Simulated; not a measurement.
# CsHgCl3, a composed functional: a self-consistent calculation at fixed positions

Program: an electronic-structure code (development build), plane waves with its own PAW datasets. The cell is a slab in vacuum. It was generated, and needn't be a real material.

## Input

Lengths are in Å, energies in eV and positions fractional. Keys for the starting density, mixing and convergence are left out.

```yaml
crystal:
  lattice:
    - [5.451833, 0.0, 0.0]
    - [-0.092367, -5.518603, 0.0]
    - [0.0, 0.0, 19.92539898]
  atoms:
    - { symbol: Cs, position: [0.982438, 0.997304, 0.56657082] }
    - { symbol: Hg, position: [0.475635, 0.4891, 0.42659121] }
    - { symbol: Cl, position: [0.493241, 0.483223, 0.57340879] }
    - { symbol: Cl, position: [0.509316, 0.000893, 0.44338336] }
    - { symbol: Cl, position: [0.01171, 0.526433, 0.43702165] }
kpoints:
  mp_grid: { grid: [4, 3, 1], shift: [0.5, 0.0, 0.0] }
magnetization:
  spin_polarized: false
scf:
  occupations: { method: methfessel_paxton, width: 0.0552 }
  lower_state_search: "off"
hamiltonian:
  pseudopotentials: { kind: paw }
  xc: { exchange: slater, correlation: none }
efield:
  axis: 3
  dipole_correction: true
basis:
  ecutwfc: 420
```

## Result

- Free energy: -21682.3021 eV per cell, -4336.4604 eV per atom (its zero depends on the PAW datasets)
- Energy extrapolated to zero smearing: -21682.3021 eV per cell
- Valence electrons: 50
- k-points at the start of the run: 6
- Spin: not polarised

Electrons near each atom are the smooth valence density's integral over a sphere (radii in Å: Cs 1.40, Hg 1.40, Cl 1.28). The spheres may overlap, only waves up to 11 Å⁻¹ are summed, and the values aren't ionic charges.

| Atom | Electrons |
|---|---|
| Cs 1 | 6.61 |
| Hg 2 | 18.29 |
| Cl 3 | 6.03 |
| Cl 4 | 6.03 |
| Cl 5 | 6.05 |

Long-wave Fourier components of the smooth valence density, as the integral over the cell of the density times exp(-iG·r), in electrons:

| h k l | d, Å | Re | Im |
|---|---|---|---|
| 0 0 1 | 19.925 | -44.7 | -7.27 |
| 0 0 2 | 9.963 | 30.5 | 12.9 |
| 0 0 3 | 6.642 | -11.9 | -15.9 |
| 0 1 0 | 5.519 | -16.4 | -0.76 |
| 1 0 0 | 5.451 | -16.4 | -2.24 |
| 0 1 1 | 5.318 | 14.5 | 8.05 |
| 0 1 -1 | 5.318 | 14.3 | -6.75 |
| 1 0 1 | 5.258 | 13.2 | 8.87 |
| 1 0 -1 | 5.258 | 15.9 | -4.91 |
| 0 0 4 | 4.981 | -5.81 | 15.6 |
| 0 1 2 | 4.827 | -9.05 | -13.2 |
| 0 1 -2 | 4.827 | -8.81 | 12.5 |
| 1 0 2 | 4.782 | -7.21 | -13.3 |
| 1 0 -2 | 4.782 | -11.8 | 10.8 |

This state isn't known to be the ground state.
